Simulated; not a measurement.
# F4O4Sb4, a composed functional: a self-consistent calculation at fixed positions

Program: an electronic-structure code (development build), plane waves with its own PAW datasets. The cell is a slab in vacuum. It was generated, and needn't be a real material.

## Input

Lengths are in Å, energies in eV and positions fractional. Keys for the starting density, mixing and convergence are left out.

```yaml
crystal:
  lattice:
    - [4.089543, 0.0, 0.0]
    - [0.141461, 5.55485, 0.0]
    - [0.0, 0.0, 16.489538]
  atoms:
    - { symbol: F, position: [0.716314, 0.141243, 0.48313] }
    - { symbol: F, position: [0.241546, 0.604505, 0.159323] }
    - { symbol: F, position: [0.734758, 0.431903, 0.215351] }
    - { symbol: F, position: [0.217169, 0.959348, 0.425757] }
    - { symbol: O, position: [0.257166, 0.057658, 0.062989] }
    - { symbol: O, position: [0.748873, 0.552333, 0.044117] }
    - { symbol: O, position: [0.220615, 0.484927, 0.328968] }
    - { symbol: O, position: [0.720805, 0.988722, 0.310739] }
    - { symbol: Sb, position: [0.199741, 0.252329, 0.495134] }
    - { symbol: Sb, position: [0.719397, 0.726372, 0.146635] }
    - { symbol: Sb, position: [0.229578, 0.309965, 0.227242] }
    - { symbol: Sb, position: [0.710111, 0.836065, 0.415588] }
kpoints:
  mp_grid: { grid: [5, 3, 1], shift: [0.5, 0.0, 0.0] }
magnetization:
  spin_polarized: false
scf:
  occupations: { method: gaussian, width: 0.2966 }
  lower_state_search: "off"
hamiltonian:
  pseudopotentials: { kind: paw }
  xc: { exchange: r2scan, correlation: pbe }
basis:
  ecutwfc: 500
```

## Result

- Free energy: -31492.5080 eV per cell, -2624.3757 eV per atom (its zero depends on the PAW datasets)
- Energy extrapolated to zero smearing: -31492.2759 eV per cell
- Valence electrons: 112
- k-points at the start of the run: 8
- Spin: not polarised

Electrons near each atom are the smooth valence density's integral over a sphere (radii in Å: F 0.96, O 0.95, Sb 1.40). The spheres may overlap, only waves up to 11 Å⁻¹ are summed, and the values aren't ionic charges.

| Atom | Electrons |
|---|---|
| F 1 | 6.86 |
| F 2 | 6.86 |
| F 3 | 6.87 |
| F 4 | 6.85 |
| O 5 | 5.21 |
| O 6 | 5.49 |
| O 7 | 5.63 |
| O 8 | 5.62 |
| Sb 9 | 13.10 |
| Sb 10 | 13.23 |
| Sb 11 | 13.20 |
| Sb 12 | 13.20 |

Long-wave Fourier components of the smooth valence density, as its integral over the cell times exp(-iG·r), in electrons:

| h k l | d, Å | Re | Im |
|---|---|---|---|
| 0 0 1 | 16.489 | -17.7 | -65.1 |
| 0 0 2 | 8.245 | 6.94 | -4.36 |
| 0 1 0 | 5.555 | -0.89 | -3.54 |
| 0 0 3 | 5.497 | -29.0 | -17.3 |
| 0 1 1 | 5.264 | -16.2 | 22.4 |
| 0 1 -1 | 5.264 | -23.9 | 5.18 |
| 0 1 2 | 4.607 | 21.7 | 15.9 |
| 0 1 -2 | 4.607 | 18.0 | -20.9 |
| 0 0 4 | 4.122 | 9.15 | 19.4 |
| 1 0 0 | 4.088 | -0.47 | -0.14 |
| 1 0 1 | 3.968 | -0.98 | 5.98 |
| 1 0 -1 | 3.968 | -3.53 | 2.98 |
| 0 1 3 | 3.907 | 27.1 | -10.2 |
| 0 1 -3 | 3.907 | -17.9 | 24.7 |

This state isn't known to be the ground state.
